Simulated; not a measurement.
# Sr4Ge2Se8, r2SCAN: a self-consistent calculation at fixed positions

Program: an electronic-structure code (development build), plane waves with its own PAW datasets. The cell is a known structure type with other elements put in, at an estimated volume. It was generated, and needn't be a real material.

## Input

Lengths are in Å, energies in eV and positions fractional. Keys for the starting density, mixing and convergence are left out.

```yaml
crystal:
  lattice:
    - [-10.055676, 0.0, 0.0]
    - [0.0, -5.196155, 3.650159]
    - [0.0, 5.196155, 3.650159]
  atoms:
    - { symbol: Sr, position: [0.0, 0.20747, 0.20747] }
    - { symbol: Sr, position: [0.5, 0.20747, 0.20747] }
    - { symbol: Sr, position: [0.75, 0.47938, 0.85786] }
    - { symbol: Sr, position: [0.25, 0.85786, 0.47938] }
    - { symbol: Ge, position: [0.75, 0.90394, 0.45694] }
    - { symbol: Ge, position: [0.25, 0.45694, 0.90394] }
    - { symbol: Se, position: [0.9438, 0.09856, 0.64564] }
    - { symbol: Se, position: [0.0562, 0.64564, 0.09856] }
    - { symbol: Se, position: [0.5562, 0.09856, 0.64564] }
    - { symbol: Se, position: [0.4438, 0.64564, 0.09856] }
    - { symbol: Se, position: [0.75, 0.5092, 0.3848] }
    - { symbol: Se, position: [0.25, 0.3848, 0.5092] }
    - { symbol: Se, position: [0.75, 0.9522, 0.0936] }
    - { symbol: Se, position: [0.25, 0.0936, 0.9522] }
kpoints:
  mp_grid: { grid: [2, 3, 3], shift: [0.5, 0.0, 0.0] }
magnetization:
  spin_polarized: false
scf:
  occupations: { method: fermi_dirac }
  lower_state_search: "off"
hamiltonian:
  pseudopotentials: { kind: paw }
  xc: r2scan
basis:
  ecutwfc: 500
```

## Result

- Free energy: -66671.9452 eV per cell, -4762.2818 eV per atom (its zero depends on the PAW datasets)
- Energy extrapolated to zero smearing: -66671.9451 eV per cell
- Valence electrons: 196
- k-points at the start of the run: 4
- Spin: not polarised

Electrons near each atom are the smooth valence density's integral over a sphere (radii in Å: Sr 1.40, Ge 1.40, Se 1.40). The spheres may overlap, only waves up to 11 Å⁻¹ are summed, and the values aren't ionic charges.

| Atom | Electrons |
|---|---|
| Sr 1 | 8.07 |
| Sr 2 | 8.07 |
| Sr 3 | 8.04 |
| Sr 4 | 8.04 |
| Ge 5 | 13.02 |
| Ge 6 | 13.02 |
| Se 7 | 15.10 |
| Se 8 | 15.10 |
| Se 9 | 15.10 |
| Se 10 | 15.10 |
| Se 11 | 15.13 |
| Se 12 | 15.13 |
| Se 13 | 15.20 |
| Se 14 | 15.20 |

Long-wave Fourier components of the smooth valence density, as its integral over the cell times exp(-iG·r), in electrons:

| h k l | d, Å | Re | Im |
|---|---|---|---|
| 0 0 1 | 5.974 | 6.03 | -12.6 |
| 0 1 0 | 5.974 | 6.03 | -12.6 |
| 0 1 -1 | 5.196 | -34.4 | 0.00 |
| 1 1 0 | 5.136 | -12.0 | 21.6 |
| 1 -1 0 | 5.136 | 12.0 | 21.6 |
| 1 0 1 | 5.136 | 12.0 | -21.6 |
| 1 0 -1 | 5.136 | -12.0 | -21.6 |
| 2 0 0 | 5.028 | -36.7 | 0.00 |
| 1 1 -1 | 4.616 | 1.58 | 0.00 |
| 1 -1 1 | 4.616 | -1.58 | 0.00 |
| 2 0 1 | 3.847 | 10.2 | -3.56 |
| 2 0 -1 | 3.847 | 10.2 | 3.56 |
| 2 1 0 | 3.847 | 10.2 | -3.56 |
| 2 -1 0 | 3.847 | 10.2 | 3.56 |

This state isn't known to be the ground state.
